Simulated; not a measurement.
# RuGa, a composed functional: a self-consistent calculation at fixed positions

Program: an electronic-structure code (development build), plane waves with its own PAW datasets. The cell is a known structure type with other elements put in, at an estimated volume. It was generated, and needn't be a real material.

## Input

Lengths are in Å, energies in eV and positions fractional. Keys for the starting density, mixing and convergence are left out.

```yaml
crystal:
  lattice:
    - [2.96393933, 0.0, 0.0]
    - [0.0, 2.96393933, 0.0]
    - [0.0, 0.0, 2.96393933]
  atoms:
    - { symbol: Ru, position: [0.5, 0.5, 0.5], spin: 2.0 }
    - { symbol: Ga, position: [0.0, 0.0, 0.0] }
kpoints:
  mp_grid: { grid: [4, 4, 4], shift: [0, 0, 0] }
magnetization:
  spin_polarized: true
scf:
  occupations: { method: fermi_dirac }
hamiltonian:
  pseudopotentials: { kind: paw }
  xc: { exchange: pbe, correlation: pbe, exx: { coeff: 0.201 } }
basis:
  ecutwfc: 420
```

## Result

The hybrid ran on the mesh above. Its free energy and density were then corrected to a 6×6×6 mesh, by adding the change that a PBE run showed between the two meshes.

- Free energy: -9663.8075 eV per cell, -4831.9038 eV per atom (its zero depends on the PAW datasets)
- Valence electrons: 29
- k-points at the start of the run: 10
- Spin: collinear
- Total spin moment of the cell: about 0.2 μB

Electrons near each atom are the smooth valence density's integral over a sphere (radii in Å: Ru 1.40, Ga 1.40). The spheres may overlap, only waves up to 11 Å⁻¹ are summed, and the values aren't ionic charges. The spin moments are the program's own, from other spheres that don't overlap.

| Atom | Electrons | Spin moment, μB |
|---|---|---|
| Ru 1 | 15.65 | 0.17 |
| Ga 2 | 12.59 | -0.01 |

Long-wave Fourier components of the smooth valence density, as its integral over the cell times exp(-iG·r), in electrons:

| h k l | d, Å | Re | Im |
|---|---|---|---|
| 0 0 1 | 2.964 | -0.58 | 0.00 |
| 0 1 0 | 2.964 | -0.58 | 0.00 |
| 1 0 0 | 2.964 | -0.58 | 0.00 |
| 0 1 1 | 2.096 | 13.4 | 0.00 |
| 0 1 -1 | 2.096 | 13.4 | 0.00 |
| 1 0 1 | 2.096 | 13.4 | 0.00 |
| 1 0 -1 | 2.096 | 13.4 | 0.00 |
| 1 1 0 | 2.096 | 13.4 | 0.00 |
| 1 -1 0 | 2.096 | 13.4 | 0.00 |
| 1 1 1 | 1.711 | 1.80 | 0.00 |
| 1 1 -1 | 1.711 | 1.80 | 0.00 |
| 1 -1 1 | 1.711 | 1.80 | 0.00 |
| 1 -1 -1 | 1.711 | 1.80 | 0.00 |
| 0 0 2 | 1.482 | 8.27 | 0.00 |

This state isn't known to be the ground state.
